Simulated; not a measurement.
# CaTiO3, PBEsol +U: a self-consistent calculation at fixed positions

Program: an electronic-structure code (development build), plane waves with its own PAW datasets. The cell is strained, with displaced atoms. It was generated, and needn't be a real material.

## Input

Lengths are in Å, energies in eV and positions fractional. Keys for the starting density, mixing and convergence are left out.

```yaml
crystal:
  lattice:
    - [2.677785, 2.687884, -0.016719]
    - [2.659551, -2.669866, -0.004466]
    - [0.015092, 0.008624, -3.822282]
  atoms:
    - { symbol: Ca, position: [0.512242, 0.489191, 0.003347] }
    - { symbol: Ti, position: [0.005353, 0.017305, 0.505594] }
    - { symbol: O, position: [0.985489, 0.0173, 0.015674] }
    - { symbol: O, position: [0.490137, 0.9783, 0.490979] }
    - { symbol: O, position: [0.034938, 0.495415, 0.513498] }
kpoints:
  mp_grid: { grid: [5, 5, 5], shift: [0.0, 0.5, 0.5] }
magnetization:
  spin_polarized: false
scf:
  occupations: { method: fermi_dirac }
hamiltonian:
  pseudopotentials: { kind: paw }
  xc: pbesol
  hubbard:
    projectors: all-electron-ortho-atomic
    sites:
      - { species: Ti, l: d, u_eff: 3.83 }
      - { species: O, l: p, u_eff: 3.39 }
    v: [{ species: [Ti, O], l: [d, p], v: 0.23, r_cut: 2.166 }]
basis:
  ecutwfc: 420
```

## Result

- Free energy: -5951.4032 eV per cell, -1190.2806 eV per atom (its zero depends on the PAW datasets)
- Energy extrapolated to zero smearing: -5951.4032 eV per cell
- Valence electrons: 40
- k-points at the start of the run: 63
- Spin: not polarised

Electrons near each atom are the smooth valence density's integral over a sphere (radii in Å: Ca 1.40, Ti 1.40, O 0.95). The spheres may overlap, only waves up to 11 Å⁻¹ are summed, and the values aren't ionic charges.

| Atom | Electrons |
|---|---|
| Ca 1 | 8.39 |
| Ti 2 | 12.57 |
| O 3 | 5.82 |
| O 4 | 5.83 |
| O 5 | 5.84 |

Long-wave Fourier components of the smooth valence density, as its integral over the cell times exp(-iG·r), in electrons:

| h k l | d, Å | Re | Im |
|---|---|---|---|
| 0 0 1 | 3.822 | -6.80 | -0.22 |
| 1 0 0 | 3.794 | 6.67 | -0.74 |
| 0 1 0 | 3.768 | 6.67 | -1.37 |
| 1 0 1 | 2.705 | -7.14 | 2.70 |
| 0 1 1 | 2.687 | -7.25 | -1.23 |
| 1 0 -1 | 2.681 | -7.32 | 1.67 |
| 0 1 -1 | 2.680 | -7.26 | 0.14 |
| 1 -1 0 | 2.679 | 7.27 | 1.96 |
| 1 1 0 | 2.669 | 7.34 | -1.08 |
| 1 -1 1 | 2.198 | 8.91 | -1.74 |
| 1 1 1 | 2.196 | 8.99 | 0.36 |
| 1 -1 -1 | 2.189 | 8.90 | -1.08 |
| 1 1 -1 | 2.180 | 9.04 | 1.03 |
| 0 0 2 | 1.911 | 16.3 | -1.18 |

This state isn't known to be the ground state.
